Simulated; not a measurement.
# MoY, r2SCANh: a self-consistent calculation at fixed positions

Program: an electronic-structure code (development build), plane waves with its own PAW datasets. The cell is a known structure type with other elements put in, at an estimated volume. It was generated, and needn't be a real material.

## Input

Lengths are in Å, energies in eV and positions fractional. Keys for the starting density, mixing and convergence are left out.

```yaml
crystal:
  lattice:
    - [3.559957, 0.0, 0.0]
    - [0.0, 3.559957, 0.0]
    - [0.0, 0.0, 3.559957]
  atoms:
    - { symbol: Mo, position: [0.0, 0.0, 0.0] }
    - { symbol: "Y", position: [0.5, 0.5, 0.5] }
kpoints:
  mp_grid: { grid: [3, 3, 3], shift: [0, 0, 0] }
magnetization:
  spin_polarized: false
scf:
  occupations: { method: fermi_dirac, width: 0.0126 }
hamiltonian:
  pseudopotentials: { kind: paw }
  xc: r2scanh
basis:
  ecutwfc: 500
```

## Result

The hybrid ran on the mesh above. Its free energy and density were then corrected to a 5×5×5 mesh, by adding the change that an r2SCAN run showed between the two meshes.

- Free energy: -8824.8195 eV per cell, -4412.4098 eV per atom (its zero depends on the PAW datasets)
- Valence electrons: 25
- k-points at the start of the run: 4
- Spin: not polarised

Electrons near each atom are the smooth valence density's integral over a sphere (radii in Å: Mo 1.40, Y 1.40). The spheres may overlap, only waves up to 11 Å⁻¹ are summed, and the values aren't ionic charges.

| Atom | Electrons |
|---|---|
| Mo 1 | 12.45 |
| Y 2 | 9.03 |

Long-wave Fourier components of the smooth valence density, as its integral over the cell times exp(-iG·r), in electrons:

| h k l | d, Å | Re | Im |
|---|---|---|---|
| 0 0 1 | 3.560 | 2.73 | 0.00 |
| 0 1 0 | 3.560 | 2.73 | 0.00 |
| 1 0 0 | 3.560 | 2.73 | 0.00 |
| 0 1 1 | 2.517 | 10.4 | 0.00 |
| 0 1 -1 | 2.517 | 10.4 | 0.00 |
| 1 0 1 | 2.517 | 10.4 | 0.00 |
| 1 0 -1 | 2.517 | 10.4 | 0.00 |
| 1 1 0 | 2.517 | 10.4 | 0.00 |
| 1 -1 0 | 2.517 | 10.4 | 0.00 |
| 1 1 1 | 2.055 | 1.52 | 0.00 |
| 1 1 -1 | 2.055 | 1.52 | 0.00 |
| 1 -1 1 | 2.055 | 1.52 | 0.00 |
| 1 -1 -1 | 2.055 | 1.52 | 0.00 |
| 0 0 2 | 1.780 | 5.60 | 0.00 |

A later search on this cell and these settings reached a state 15 meV per atom lower, so the state above isn't the ground state.
